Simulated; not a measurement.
# Sr4Cu6Cl4O8, r2SCAN +U: a self-consistent calculation at fixed positions

Program: an electronic-structure code (development build), plane waves with its own PAW datasets. The cell is a slab in vacuum. It was generated, and needn't be a real material.

## Input

Lengths are in Å, energies in eV and positions fractional. Keys for the starting density, mixing and convergence are left out.

```yaml
crystal:
  lattice:
    - [5.636051, 0.0, 0.0]
    - [-0.019745, -5.594427, 0.0]
    - [0.0, 0.0, 28.17967905]
  atoms:
    - { symbol: Sr, position: [0.428799, 0.557387, 0.36452121] }
    - { symbol: Sr, position: [0.91992, 0.064841, 0.59404081] }
    - { symbol: Sr, position: [0.925433, 0.061446, 0.46853166] }
    - { symbol: Sr, position: [0.407209, 0.556444, 0.6983642] }
    - { symbol: Cu, position: [0.923847, 0.5675, 0.30324827], spin: 1.0 }
    - { symbol: Cu, position: [0.414021, 0.061433, 0.53153288], spin: 1.0 }
    - { symbol: Cu, position: [0.426586, 0.07202, 0.3022555], spin: 1.0 }
    - { symbol: Cu, position: [0.915558, 0.56728, 0.53275903], spin: 1.0 }
    - { symbol: Cu, position: [0.929113, 0.071089, 0.30220688], spin: -1.0 }
    - { symbol: Cu, position: [0.421404, 0.572981, 0.53091406], spin: -1.0 }
    - { symbol: Cl, position: [0.420711, 0.065866, 0.41648002] }
    - { symbol: Cl, position: [0.90997, 0.56303, 0.64610659] }
    - { symbol: Cl, position: [0.918101, 0.569359, 0.41655075] }
    - { symbol: Cl, position: [0.414518, 0.065604, 0.64582812] }
    - { symbol: O, position: [0.176558, 0.319097, 0.3016358] }
    - { symbol: O, position: [0.66836, 0.812689, 0.5311607] }
    - { symbol: O, position: [0.678392, 0.31675, 0.30175603] }
    - { symbol: O, position: [0.166707, 0.821469, 0.53103871] }
    - { symbol: O, position: [0.671039, 0.819516, 0.30261619] }
    - { symbol: O, position: [0.167748, 0.308974, 0.53157443] }
    - { symbol: O, position: [0.18395, 0.821353, 0.30307235] }
    - { symbol: O, position: [0.670515, 0.320717, 0.53163896] }
kpoints:
  mp_grid: { grid: [3, 3, 1], shift: [0.5, 0.0, 0.0] }
magnetization:
  spin_polarized: true
scf:
  occupations: { method: methfessel_paxton, width: 0.0388 }
hamiltonian:
  pseudopotentials: { kind: paw }
  xc: r2scan
  hubbard:
    sites: [{ species: Cu, l: d, u_eff: 2.83 }]
    projectors: all-electron-ortho-atomic
efield:
  axis: 3
  dipole_correction: true
basis:
  ecutwfc: 500
```

## Result

- Free energy: -62899.5457 eV per cell, -2859.0703 eV per atom (its zero depends on the PAW datasets)
- Energy extrapolated to zero smearing: -62899.5450 eV per cell
- Valence electrons: 230
- k-points at the start of the run: 5
- Spin: collinear

Electrons near each atom are the smooth valence density's integral over a sphere (radii in Å: Sr 1.40, Cu 1.40, Cl 1.28, O 0.95). The spheres may overlap, only waves up to 11 Å⁻¹ are summed, and the values aren't ionic charges. The spin moments are the program's own, from other spheres that don't overlap.

| Atom | Electrons | Spin moment, μB |
|---|---|---|
| Sr 1 | 7.98 | 0.00 |
| Sr 2 | 7.99 | 0.00 |
| Sr 3 | 7.98 | 0.00 |
| Sr 4 | 7.87 | 0.07 |
| Cu 5 | 18.65 | -0.62 |
| Cu 6 | 18.84 | 0.54 |
| Cu 7 | 18.80 | 0.63 |
| Cu 8 | 18.81 | -0.58 |
| Cu 9 | 18.76 | -0.19 |
| Cu 10 | 18.77 | -0.67 |
| Cl 11 | 6.22 | 0.00 |
| Cl 12 | 6.22 | 0.02 |
| Cl 13 | 6.22 | 0.00 |
| Cl 14 | 6.22 | 0.01 |
| O 15 | 5.63 | 0.01 |
| O 16 | 5.70 | -0.10 |
| O 17 | 5.63 | 0.00 |
| O 18 | 5.70 | -0.07 |
| O 19 | 5.61 | 0.03 |
| O 20 | 5.68 | -0.08 |
| O 21 | 5.61 | 0.03 |
| O 22 | 5.68 | -0.10 |

Long-wave Fourier components of the smooth valence density, as the integral over the cell of the density times exp(-iG·r), in electrons:

| h k l | d, Å | Re | Im |
|---|---|---|---|
| 0 0 1 | 28.180 | -153 | -51.0 |
| 0 0 2 | 14.090 | 17.4 | 15.3 |
| 0 0 3 | 9.393 | 21.7 | 73.1 |
| 0 0 4 | 7.045 | 50.0 | -106 |
| 1 0 0 | 5.636 | 0.27 | -0.82 |
| 0 0 5 | 5.636 | -104 | 52.4 |
| 0 1 0 | 5.594 | 0.32 | -0.37 |
| 1 0 1 | 5.527 | 12.8 | -12.8 |
| 1 0 -1 | 5.527 | -4.30 | 17.9 |
| 0 1 1 | 5.487 | -4.22 | -19.4 |
| 0 1 -1 | 5.487 | 12.4 | 13.6 |
| 1 0 2 | 5.233 | -16.2 | 2.88 |
| 1 0 -2 | 5.233 | -6.65 | -13.9 |
| 0 1 2 | 5.200 | -6.00 | 16.9 |

This state isn't known to be the ground state.
